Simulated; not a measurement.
# La2O6Mn2, r2SCAN: a self-consistent calculation at fixed positions

Program: an electronic-structure code (development build), plane waves with its own PAW datasets. The cell matches entry 1542145 of the Crystallography Open Database, at 0.991 times its volume per atom.

## Input

Lengths are in Å, energies in eV and positions fractional. Keys for the starting density, mixing and convergence are left out.

```yaml
crystal:
  lattice:
    - [3.86808656, 0.0, 3.86808656]
    - [0.0, 3.86808656, 0.0]
    - [3.86808656, 0.0, -3.86808656]
  atoms:
    - { symbol: La, position: [0.0, 0.0, 0.0] }
    - { symbol: La, position: [0.5, 0.0, 0.5] }
    - { symbol: O, position: [0.25, 0.5, 0.25] }
    - { symbol: O, position: [0.75, 0.5, 0.75] }
    - { symbol: O, position: [0.25, 0.5, 0.75] }
    - { symbol: O, position: [0.75, 0.5, 0.25] }
    - { symbol: O, position: [0.0, 0.0, 0.5] }
    - { symbol: O, position: [0.5, 0.0, 0.0] }
    - { symbol: Mn, position: [0.0, 0.5, 0.5] }
    - { symbol: Mn, position: [0.5, 0.5, 0.0] }
kpoints:
  mp_grid: { grid: [4, 5, 4], shift: [0.0, 0.0, 0.0] }
magnetization:
  spin_polarized: true
scf:
  occupations: { method: tetrahedron }
hamiltonian:
  pseudopotentials: { kind: paw }
  xc: r2scan
basis:
  ecutwfc: 500
```

## Result

- Free energy: -23762.8642 eV per cell, -2376.2864 eV per atom (its zero depends on the PAW datasets)
- Valence electrons: 88
- k-points at the start of the run: 18
- Spin: collinear
- Total spin moment of the cell: about 8.0 μB

Electrons near each atom are the smooth valence density's integral over a sphere (radii in Å: La 1.40, O 0.95, Mn 1.40). The spheres may overlap, only waves up to 11 Å⁻¹ are summed, and the values aren't ionic charges. The spin moments are the program's own, from other spheres that don't overlap.

| Atom | Electrons | Spin moment, μB |
|---|---|---|
| La 1 | 8.07 | 0.02 |
| La 2 | 8.07 | 0.02 |
| O 3 | 5.78 | 0.05 |
| O 4 | 5.78 | 0.05 |
| O 5 | 5.78 | 0.05 |
| O 6 | 5.78 | 0.05 |
| O 7 | 5.78 | 0.05 |
| O 8 | 5.78 | 0.05 |
| Mn 9 | 15.61 | 3.31 |
| Mn 10 | 15.61 | 3.31 |

Long-wave Fourier components of the smooth valence density, as its integral over the cell times exp(-iG·r), in electrons:

| h k l | d, Å | Re | Im |
|---|---|---|---|
| 0 1 0 | 3.868 | -22.3 | 0.00 |
| 1 0 1 | 3.868 | -22.3 | 0.00 |
| 1 0 -1 | 3.868 | -22.3 | 0.00 |
| 0 0 2 | 2.735 | 17.6 | 0.00 |
| 1 1 1 | 2.735 | 17.6 | 0.00 |
| 1 1 -1 | 2.735 | 17.6 | 0.00 |
| 1 -1 1 | 2.735 | 17.6 | 0.00 |
| 1 -1 -1 | 2.735 | 17.6 | 0.00 |
| 2 0 0 | 2.735 | 17.6 | 0.00 |
| 0 1 2 | 2.233 | 8.60 | 0.00 |
| 0 1 -2 | 2.233 | 8.60 | 0.00 |
| 2 1 0 | 2.233 | 8.60 | 0.00 |
| 2 -1 0 | 2.233 | 8.60 | 0.00 |
| 0 2 0 | 1.934 | 34.3 | 0.00 |

This state isn't known to be the ground state.
